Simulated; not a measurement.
# Ga2Sb4Se8Br2, a composed functional: a self-consistent calculation at fixed positions

Program: an electronic-structure code (development build), plane waves with its own PAW datasets. The cell is a slab in vacuum. It was generated, and needn't be a real material.

## Input

Lengths are in Å, energies in eV and positions fractional. Keys for the starting density, mixing and convergence are left out.

```yaml
crystal:
  lattice:
    - [11.618995, 0.0, 0.0]
    - [0.010848, -3.901157, 0.0]
    - [0.0, 0.0, 17.619725]
  atoms:
    - { symbol: Ga, position: [0.103081, 0.772047, 0.413251] }
    - { symbol: Ga, position: [0.488994, 0.757768, 0.090031] }
    - { symbol: Sb, position: [0.054909, 0.24082, 0.205186] }
    - { symbol: Sb, position: [0.528037, 0.254903, 0.300393] }
    - { symbol: Sb, position: [0.725208, 0.752585, 0.454614] }
    - { symbol: Sb, position: [0.871418, 0.753131, 0.048411] }
    - { symbol: Se, position: [0.618368, 0.228306, 0.043462] }
    - { symbol: Se, position: [0.968998, 0.247995, 0.461212] }
    - { symbol: Se, position: [0.079331, 0.737551, 0.070819] }
    - { symbol: Se, position: [0.505304, 0.739031, 0.433489] }
    - { symbol: Se, position: [0.979328, 0.744478, 0.289662] }
    - { symbol: Se, position: [0.610563, 0.75562, 0.221414] }
    - { symbol: Se, position: [0.848196, 0.244219, 0.150713] }
    - { symbol: Se, position: [0.738812, 0.237238, 0.354592] }
    - { symbol: Br, position: [0.232727, 0.263944, 0.357991] }
    - { symbol: Br, position: [0.347943, 0.236964, 0.143666] }
kpoints:
  mp_grid: { grid: [2, 5, 1], shift: [0.0, 0.5, 0.0] }
magnetization:
  spin_polarized: false
scf:
  occupations: { method: fermi_dirac, width: 0.0165 }
  lower_state_search: "off"
hamiltonian:
  pseudopotentials: { kind: paw }
  xc: { exchange: r2scan, correlation: pbe }
basis:
  ecutwfc: 500
```

## Result

- Free energy: -82983.3297 eV per cell, -5186.4581 eV per atom (its zero depends on the PAW datasets)
- Energy extrapolated to zero smearing: -82983.3297 eV per cell
- Valence electrons: 228
- k-points at the start of the run: 6
- Spin: not polarised

Electrons near each atom are the smooth valence density's integral over a sphere (radii in Å: Ga 1.40, Sb 1.40, Se 1.40, Br 1.40). The spheres may overlap, only waves up to 11 Å⁻¹ are summed, and the values aren't ionic charges.

| Atom | Electrons |
|---|---|
| Ga 1 | 11.71 |
| Ga 2 | 11.66 |
| Sb 3 | 13.01 |
| Sb 4 | 13.01 |
| Sb 5 | 12.96 |
| Sb 6 | 13.01 |
| Se 7 | 14.95 |
| Se 8 | 14.94 |
| Se 9 | 15.07 |
| Se 10 | 14.99 |
| Se 11 | 15.14 |
| Se 12 | 15.15 |
| Se 13 | 15.09 |
| Se 14 | 15.10 |
| Br 15 | 6.10 |
| Br 16 | 6.07 |

Long-wave Fourier components of the smooth valence density, as its integral over the cell times exp(-iG·r), in electrons:

| h k l | d, Å | Re | Im |
|---|---|---|---|
| 0 0 1 | 17.620 | -2.56 | -138 |
| 1 0 0 | 11.619 | 14.7 | 48.4 |
| 1 0 1 | 9.700 | 24.1 | -7.64 |
| 1 0 -1 | 9.700 | -27.3 | 7.59 |
| 0 0 2 | 8.810 | 18.2 | 1.04 |
| 1 0 2 | 7.020 | 1.68 | 3.86 |
| 1 0 -2 | 7.020 | 3.98 | 12.8 |
| 0 0 3 | 5.873 | -0.64 | -65.9 |
| 2 0 0 | 5.809 | 50.5 | -29.9 |
| 2 0 1 | 5.517 | -15.8 | -26.7 |
| 2 0 -1 | 5.517 | 23.4 | 37.7 |
| 1 0 3 | 5.242 | -1.94 | -0.28 |
| 1 0 -3 | 5.242 | -18.5 | 5.26 |
| 2 0 2 | 4.850 | 11.3 | -5.94 |

This state isn't known to be the ground state.
